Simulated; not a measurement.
# TlFeN3O6, a composed functional: a self-consistent calculation at fixed positions

Program: an electronic-structure code (development build), plane waves with its own PAW datasets. The cell is a known structure type with other elements put in, at an estimated volume. It was generated, and needn't be a real material.

## Input

Lengths are in Å, energies in eV and positions fractional. Keys for the starting density, mixing and convergence are left out.

```yaml
crystal:
  lattice:
    - [5.149152, 0.0, 0.0]
    - [0.0, 5.149152, 0.0]
    - [0.0, 0.0, 5.149152]
  atoms:
    - { symbol: Tl, position: [0.0, 0.0, 0.0] }
    - { symbol: Fe, position: [0.5, 0.5, 0.5] }
    - { symbol: "N", position: [0.0, 0.5, 0.5] }
    - { symbol: "N", position: [0.5, 0.0, 0.5] }
    - { symbol: "N", position: [0.5, 0.5, 0.0] }
    - { symbol: O, position: [0.0, 0.24, 0.5] }
    - { symbol: O, position: [0.0, 0.76, 0.5] }
    - { symbol: O, position: [0.5, 0.0, 0.24] }
    - { symbol: O, position: [0.5, 0.0, 0.76] }
    - { symbol: O, position: [0.24, 0.5, 0.0] }
    - { symbol: O, position: [0.76, 0.5, 0.0] }
kpoints:
  mp_grid: { grid: [4, 4, 4], shift: [0.5, 0.5, 0.5] }
magnetization:
  spin_polarized: false
scf:
  occupations: { method: fermi_dirac, width: 0.0439 }
  lower_state_search: "off"
hamiltonian:
  pseudopotentials: { kind: paw }
  xc: { exchange: { pbe: 0.89, b88: 0.11 }, correlation: lyp }
basis:
  ecutwfc: 420
```

## Result

- Free energy: -20452.6382 eV per cell, -1859.3307 eV per atom (its zero depends on the PAW datasets)
- Energy extrapolated to zero smearing: -20452.5832 eV per cell
- Valence electrons: 80
- k-points at the start of the run: 4
- Spin: not polarised

Electrons near each atom are the smooth valence density's integral over a sphere (radii in Å: Tl 1.40, Fe 1.40, N 1.02, O 0.95). The spheres may overlap, only waves up to 11 Å⁻¹ are summed, and the values aren't ionic charges.

| Atom | Electrons |
|---|---|
| Tl 1 | 11.14 |
| Fe 2 | 14.92 |
| N 3 | 5.40 |
| N 4 | 5.40 |
| N 5 | 5.40 |
| O 6 | 5.67 |
| O 7 | 5.67 |
| O 8 | 5.67 |
| O 9 | 5.67 |
| O 10 | 5.67 |
| O 11 | 5.67 |

Long-wave Fourier components of the smooth valence density, as its integral over the cell times exp(-iG·r), in electrons:

| h k l | d, Å | Re | Im |
|---|---|---|---|
| 0 0 1 | 5.149 | -7.28 | 0.00 |
| 0 1 0 | 5.149 | -7.28 | 0.00 |
| 1 0 0 | 5.149 | -7.28 | 0.00 |
| 0 1 1 | 3.641 | 7.62 | 0.00 |
| 0 1 -1 | 3.641 | 7.62 | 0.00 |
| 1 0 1 | 3.641 | 7.62 | 0.00 |
| 1 0 -1 | 3.641 | 7.62 | 0.00 |
| 1 1 0 | 3.641 | 7.62 | 0.00 |
| 1 -1 0 | 3.641 | 7.62 | 0.00 |
| 1 1 1 | 2.973 | 3.02 | 0.00 |
| 1 1 -1 | 2.973 | 3.02 | 0.00 |
| 1 -1 1 | 2.973 | 3.02 | 0.00 |
| 1 -1 -1 | 2.973 | 3.02 | 0.00 |
| 0 0 2 | 2.575 | 31.8 | 0.00 |

This state isn't known to be the ground state.
